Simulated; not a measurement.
# YSi2Pt2, PBEsol with spin-orbit coupling: a self-consistent calculation at fixed positions

Program: an electronic-structure code (development build), plane waves with its own PAW datasets. The cell matches entry 1538208 of the Crystallography Open Database, at 1.024 times its volume per atom.

## Input

Lengths are in Å, energies in eV and positions fractional. Keys for the starting density, mixing and convergence are left out.

```yaml
crystal:
  lattice:
    - [0.0, 4.19262, 0.0]
    - [4.19262, 0.0, 0.0]
    - [2.09631, 2.09631, -4.944502]
  atoms:
    - { symbol: "Y", position: [0.0, 0.0, 0.0] }
    - { symbol: Si, position: [0.375, 0.375, 0.25] }
    - { symbol: Si, position: [0.625, 0.625, 0.75] }
    - { symbol: Pt, position: [0.75, 0.25, 0.5] }
    - { symbol: Pt, position: [0.25, 0.75, 0.5] }
kpoints:
  mp_grid: { grid: [5, 5, 4], shift: [0.5, 0.5, 0.0] }
magnetization:
  noncollinear: true
  spin_orbit: true
scf:
  occupations: { method: fermi_dirac, width: 0.0446 }
hamiltonian:
  pseudopotentials: { kind: paw_fr }
  xc: pbesol
basis:
  ecutwfc: 420
```

## Result

- Free energy: -29879.5830 eV per cell, -5975.9166 eV per atom (its zero depends on the PAW datasets)
- Energy extrapolated to zero smearing: -29879.5700 eV per cell
- Valence electrons: 55
- k-points at the start of the run: 33
- Spin: spinor wavefunctions, with every site's spin moment under 0.01 μB

Electrons near each atom are the smooth valence density's integral over a sphere (radii in Å: Y 1.40, Si 1.40, Pt 1.40). The spheres may overlap, only waves up to 11 Å⁻¹ are summed, and the values aren't ionic charges.

| Atom | Electrons |
|---|---|
| Y 1 | 8.81 |
| Si 2 | 3.82 |
| Si 3 | 3.82 |
| Pt 4 | 17.26 |
| Pt 5 | 17.26 |

Long-wave Fourier components of the smooth valence density, as its integral over the cell times exp(-iG·r), in electrons:

| h k l | d, Å | Re | Im |
|---|---|---|---|
| 0 0 1 | 4.944 | -21.5 | 0.00 |
| 0 1 0 | 3.860 | 4.08 | 0.00 |
| 0 1 1 | 3.860 | 4.08 | 0.00 |
| 1 0 0 | 3.860 | 4.08 | 0.00 |
| 1 0 1 | 3.860 | 4.08 | 0.00 |
| 1 1 1 | 2.965 | -14.3 | 0.00 |
| 1 -1 0 | 2.965 | -14.3 | 0.00 |
| 0 1 2 | 2.591 | 5.18 | 0.00 |
| 0 1 -1 | 2.591 | 5.17 | 0.00 |
| 1 0 2 | 2.591 | 5.18 | 0.00 |
| 1 0 -1 | 2.591 | 5.17 | 0.00 |
| 1 1 0 | 2.543 | 22.3 | 0.00 |
| 1 1 2 | 2.543 | 22.3 | 0.00 |
| 1 -1 1 | 2.543 | 22.3 | 0.00 |

This state isn't known to be the ground state.
